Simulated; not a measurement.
# Tl3Pd3Gd2, PBE: a self-consistent calculation at fixed positions

Program: an electronic-structure code (development build), plane waves with its own PAW datasets. The cell is a crystal's, with a point defect. It was generated, and needn't be a real material.

## Input

Lengths are in Å, energies in eV and positions fractional. Keys for the starting density, mixing and convergence are left out.

```yaml
crystal:
  lattice:
    - [3.995596, 6.791454, 0.002449]
    - [-3.793203, 6.674602, -0.03641]
    - [0.019049, -0.009612, 3.794392]
  atoms:
    - { symbol: Tl, position: [0.271578, 0.735167, 0.003725] }
    - { symbol: Tl, position: [0.788461, 0.977353, 0.015866] }
    - { symbol: Tl, position: [0.997881, 0.236513, 0.997707] }
    - { symbol: Pd, position: [0.010598, 0.016945, 0.508802] }
    - { symbol: Pd, position: [0.30076, 0.357374, 0.061736] }
    - { symbol: Pd, position: [0.676878, 0.657564, 0.004932] }
    - { symbol: Gd, position: [0.407124, 0.005544, 0.474515] }
    - { symbol: Gd, position: [0.017624, 0.59831, 0.515581] }
kpoints:
  mp_grid: { grid: [3, 3, 5], shift: [0.5, 0.0, 0.0] }
magnetization:
  spin_polarized: false
scf:
  occupations: { method: fermi_dirac }
  lower_state_search: "off"
hamiltonian:
  pseudopotentials: { kind: paw }
  xc: pbe
basis:
  ecutwfc: 420
```

## Result

- Free energy: -73903.2587 eV per cell, -9237.9073 eV per atom (its zero depends on the PAW datasets)
- Energy extrapolated to zero smearing: -73902.3689 eV per cell
- Valence electrons: 129
- k-points at the start of the run: 23
- Spin: not polarised

Electrons near each atom are the smooth valence density's integral over a sphere (radii in Å: Tl 1.40, Pd 1.40, Gd 1.40). The spheres may overlap, only waves up to 11 Å⁻¹ are summed, and the values aren't ionic charges.

| Atom | Electrons |
|---|---|
| Tl 1 | 11.40 |
| Tl 2 | 11.41 |
| Tl 3 | 11.53 |
| Pd 4 | 17.60 |
| Pd 5 | 17.30 |
| Pd 6 | 17.17 |
| Gd 7 | 15.84 |
| Gd 8 | 15.93 |

Long-wave Fourier components of the smooth valence density, as its integral over the cell times exp(-iG·r), in electrons:

| h k l | d, Å | Re | Im |
|---|---|---|---|
| 1 0 0 | 6.829 | 18.9 | -12.5 |
| 1 1 0 | 6.731 | -12.9 | -1.45 |
| 0 1 0 | 6.654 | 10.9 | 9.32 |
| 2 1 0 | 3.939 | 28.7 | 5.92 |
| 1 -1 0 | 3.893 | 14.5 | 8.92 |
| 1 2 0 | 3.838 | 23.0 | -7.28 |
| 0 0 1 | 3.794 | 13.5 | -6.54 |
| 2 0 0 | 3.415 | 3.84 | 9.68 |
| 2 2 0 | 3.365 | -0.18 | -6.65 |
| 0 2 0 | 3.327 | 11.9 | -14.0 |
| 1 0 1 | 3.325 | -19.7 | 13.3 |
| 1 1 -1 | 3.313 | -1.00 | -4.93 |
| 0 1 -1 | 3.312 | -17.5 | -2.72 |
| 1 0 -1 | 3.308 | -10.7 | 3.43 |

This state isn't known to be the ground state.
